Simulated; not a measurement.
# SnTl2As2S6, LDA: a self-consistent calculation at fixed positions

Program: an electronic-structure code (development build), plane waves with its own PAW datasets. The cell is a slab in vacuum. It was generated, and needn't be a real material.

## Input

Lengths are in Å, energies in eV and positions fractional. Keys for the starting density, mixing and convergence are left out.

```yaml
crystal:
  lattice:
    - [7.28737, 0.0, 0.0]
    - [-0.104972, 6.725588, 0.0]
    - [0.0, 0.0, 20.92984711]
  atoms:
    - { symbol: Sn, position: [0.996416, 0.73558, 0.50027256] }
    - { symbol: Tl, position: [0.383063, 0.264595, 0.40912322] }
    - { symbol: Tl, position: [0.617651, 0.222661, 0.5897108] }
    - { symbol: As, position: [0.933464, 0.240802, 0.40618204] }
    - { symbol: As, position: [0.082607, 0.271478, 0.59388141] }
    - { symbol: S, position: [0.778699, 0.782606, 0.59325731] }
    - { symbol: S, position: [0.765814, 0.462469, 0.46252603] }
    - { symbol: S, position: [0.752093, 0.976898, 0.44399136] }
    - { symbol: S, position: [0.220934, 0.710159, 0.40611859] }
    - { symbol: S, position: [0.23576, 0.001966, 0.53848069] }
    - { symbol: S, position: [0.243984, 0.525574, 0.55690077] }
kpoints:
  mp_grid: { grid: [3, 3, 1], shift: [0.5, 0.5, 0.0] }
magnetization:
  spin_polarized: false
scf:
  occupations: { method: methfessel_paxton, width: 0.0146 }
  lower_state_search: "off"
hamiltonian:
  pseudopotentials: { kind: paw }
  xc: lda
efield:
  axis: 3
  dipole_correction: true
basis:
  ecutwfc: 420
```

## Result

- Free energy: -42934.5374 eV per cell, -3903.1398 eV per atom (its zero depends on the PAW datasets)
- Energy extrapolated to zero smearing: -42934.5374 eV per cell
- Valence electrons: 106
- k-points at the start of the run: 5
- Spin: not polarised

Electrons near each atom are the smooth valence density's integral over a sphere (radii in Å: Sn 1.40, Tl 1.40, As 1.40, S 1.32). The spheres may overlap, only waves up to 11 Å⁻¹ are summed, and the values aren't ionic charges.

| Atom | Electrons |
|---|---|
| Sn 1 | 12.23 |
| Tl 2 | 11.11 |
| Tl 3 | 11.11 |
| As 4 | 13.84 |
| As 5 | 13.85 |
| S 6 | 5.05 |
| S 7 | 5.21 |
| S 8 | 5.12 |
| S 9 | 5.03 |
| S 10 | 5.12 |
| S 11 | 5.24 |

Long-wave Fourier components of the smooth valence density, as its integral over the cell times exp(-iG·r), in electrons:

| h k l | d, Å | Re | Im |
|---|---|---|---|
| 0 0 1 | 20.930 | -92.4 | 0.00 |
| 0 0 2 | 10.465 | 57.3 | -0.07 |
| 1 0 0 | 7.287 | 23.2 | -0.90 |
| 0 0 3 | 6.977 | -14.8 | 0.22 |
| 1 0 1 | 6.881 | -22.1 | 0.42 |
| 1 0 -1 | 6.881 | -20.1 | 0.86 |
| 0 1 0 | 6.726 | -1.28 | -26.2 |
| 0 1 1 | 6.403 | 0.70 | 20.2 |
| 0 1 -1 | 6.403 | 1.68 | 19.7 |
| 1 0 2 | 5.980 | 15.9 | 0.40 |
| 1 0 -2 | 5.980 | 15.4 | -0.36 |
| 0 1 2 | 5.658 | -0.12 | -4.03 |
| 0 1 -2 | 5.658 | -1.80 | -3.30 |
| 0 0 4 | 5.232 | -20.0 | -0.39 |

This state isn't known to be the ground state.
